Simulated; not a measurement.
# Rh2La2Si2, PBE0: a self-consistent calculation at fixed positions

Program: an electronic-structure code (development build), plane waves with its own PAW datasets. The cell is a known structure type with other elements put in, then strained and with its atoms displaced. It was generated, and needn't be a real material.

## Input

Lengths are in Å, energies in eV and positions fractional. Keys for the starting density, mixing and convergence are left out.

```yaml
crystal:
  lattice:
    - [4.11016, 0.011009, 9.2e-05]
    - [0.011009, 4.114045, -0.007339]
    - [0.000152, -0.012056, 6.728227]
  atoms:
    - { symbol: Rh, position: [0.780298, 0.188882, 0.992524] }
    - { symbol: Rh, position: [0.302488, 0.80993, 0.00865] }
    - { symbol: La, position: [0.311255, 0.283403, 0.666686] }
    - { symbol: La, position: [0.759195, 0.786764, 0.328772] }
    - { symbol: Si, position: [0.298381, 0.218205, 0.173192] }
    - { symbol: Si, position: [0.742314, 0.790227, 0.844189] }
kpoints:
  mp_grid: { grid: [3, 3, 2], shift: [0, 0, 0] }
magnetization:
  spin_polarized: false
scf:
  occupations: { method: fermi_dirac }
hamiltonian:
  pseudopotentials: { kind: paw }
  xc: pbe0
basis:
  ecutwfc: 420
```

## Result

The hybrid ran on the mesh above. Its free energy and density were then corrected to a 5×5×3 mesh, by adding the change that a PBE run showed between the two meshes.

- Free energy: -26590.0507 eV per cell, -4431.6751 eV per atom (its zero depends on the PAW datasets)
- Valence electrons: 64
- k-points at the start of the run: 10
- Spin: not polarised

Electrons near each atom are the smooth valence density's integral over a sphere (radii in Å: Rh 1.40, La 1.40, Si 1.40). The spheres may overlap, only waves up to 11 Å⁻¹ are summed, and the values aren't ionic charges.

| Atom | Electrons |
|---|---|
| Rh 1 | 17.16 |
| Rh 2 | 17.17 |
| La 3 | 8.31 |
| La 4 | 8.37 |
| Si 5 | 4.46 |
| Si 6 | 5.01 |

Long-wave Fourier components of the smooth valence density, as its integral over the cell times exp(-iG·r), in electrons:

| h k l | d, Å | Re | Im |
|---|---|---|---|
| 0 0 1 | 6.728 | 25.6 | -0.41 |
| 0 1 0 | 4.114 | 11.0 | -0.01 |
| 1 0 0 | 4.110 | -4.54 | 1.04 |
| 0 1 -1 | 3.515 | 2.35 | 2.26 |
| 1 0 1 | 3.507 | 3.51 | -0.65 |
| 1 0 -1 | 3.507 | -5.73 | 1.80 |
| 0 1 1 | 3.504 | 16.5 | -1.64 |
| 0 0 2 | 3.364 | 16.5 | -0.15 |
| 1 1 0 | 2.916 | 9.48 | -1.34 |
| 1 -1 0 | 2.900 | -10.1 | 5.02 |
| 1 1 -1 | 2.678 | 20.2 | -6.11 |
| 1 1 1 | 2.673 | 17.6 | -5.09 |
| 1 -1 1 | 2.666 | -20.0 | 4.96 |
| 1 -1 -1 | 2.661 | -20.2 | 4.72 |

This state isn't known to be the ground state.
